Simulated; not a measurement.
# TiFeCl6, a composed functional: a self-consistent calculation at fixed positions

Program: an electronic-structure code (development build), plane waves with its own PAW datasets. The cell is a known structure type with other elements put in, at an estimated volume. It was generated, and needn't be a real material.

## Input

Lengths are in Å, energies in eV and positions fractional. Keys for the starting density, mixing and convergence are left out.

```yaml
crystal:
  lattice:
    - [3.19121405, 5.52734162, 0.0]
    - [-3.19121405, 5.52734162, 0.0]
    - [-3.19121405, 1.84244282, 5.68332176]
  atoms:
    - { symbol: Ti, position: [0.5, 0.0, 0.5] }
    - { symbol: Fe, position: [0.0, 0.0, 0.0] }
    - { symbol: Cl, position: [0.421, 0.56, 0.249] }
    - { symbol: Cl, position: [0.019, 0.172, 0.249] }
    - { symbol: Cl, position: [0.809, 0.77, 0.249] }
    - { symbol: Cl, position: [0.579, 0.44, 0.751] }
    - { symbol: Cl, position: [0.981, 0.828, 0.751] }
    - { symbol: Cl, position: [0.191, 0.23, 0.751] }
kpoints:
  mp_grid: { grid: [4, 4, 3], shift: [0.0, 0.5, 0.5] }
magnetization:
  spin_polarized: false
scf:
  occupations: { method: fermi_dirac }
  lower_state_search: "off"
hamiltonian:
  pseudopotentials: { kind: paw }
  xc:
    exchange: { pbe: { weight: 1.0, kappa: 0.981, mu: 0.2218 } }
    correlation: pbe
basis:
  ecutwfc: 420
```

## Result

- Free energy: -13477.2080 eV per cell, -1684.6510 eV per atom (its zero depends on the PAW datasets)
- Energy extrapolated to zero smearing: -13477.0167 eV per cell
- Valence electrons: 70
- k-points at the start of the run: 24
- Spin: not polarised

Electrons near each atom are the smooth valence density's integral over a sphere (radii in Å: Ti 1.40, Fe 1.40, Cl 1.28). The spheres may overlap, only waves up to 11 Å⁻¹ are summed, and the values aren't ionic charges.

| Atom | Electrons |
|---|---|
| Ti 1 | 10.08 |
| Fe 2 | 15.29 |
| Cl 3 | 6.11 |
| Cl 4 | 6.11 |
| Cl 5 | 6.11 |
| Cl 6 | 6.11 |
| Cl 7 | 6.11 |
| Cl 8 | 6.11 |

Long-wave Fourier components of the smooth valence density, as its integral over the cell times exp(-iG·r), in electrons:

| h k l | d, Å | Re | Im |
|---|---|---|---|
| 0 0 1 | 5.683 | 4.66 | 0.00 |
| 0 1 1 | 5.258 | 9.77 | 0.00 |
| 1 0 0 | 5.258 | 9.77 | 0.00 |
| 1 1 0 | 5.258 | 9.77 | 0.00 |
| 0 1 0 | 4.638 | 19.0 | 0.00 |
| 1 1 1 | 4.638 | 19.0 | 0.00 |
| 1 0 -1 | 4.638 | 19.0 | 0.00 |
| 0 1 2 | 3.375 | 22.3 | 0.00 |
| 1 0 1 | 3.375 | 22.3 | 0.00 |
| 1 1 -1 | 3.375 | 22.3 | 0.00 |
| 1 2 1 | 3.191 | 9.01 | 0.00 |
| 1 -1 -1 | 3.191 | 9.01 | 0.00 |
| 2 1 0 | 3.191 | 9.01 | 0.00 |
| 0 1 -1 | 2.902 | 0.85 | 0.00 |

This state isn't known to be the ground state.
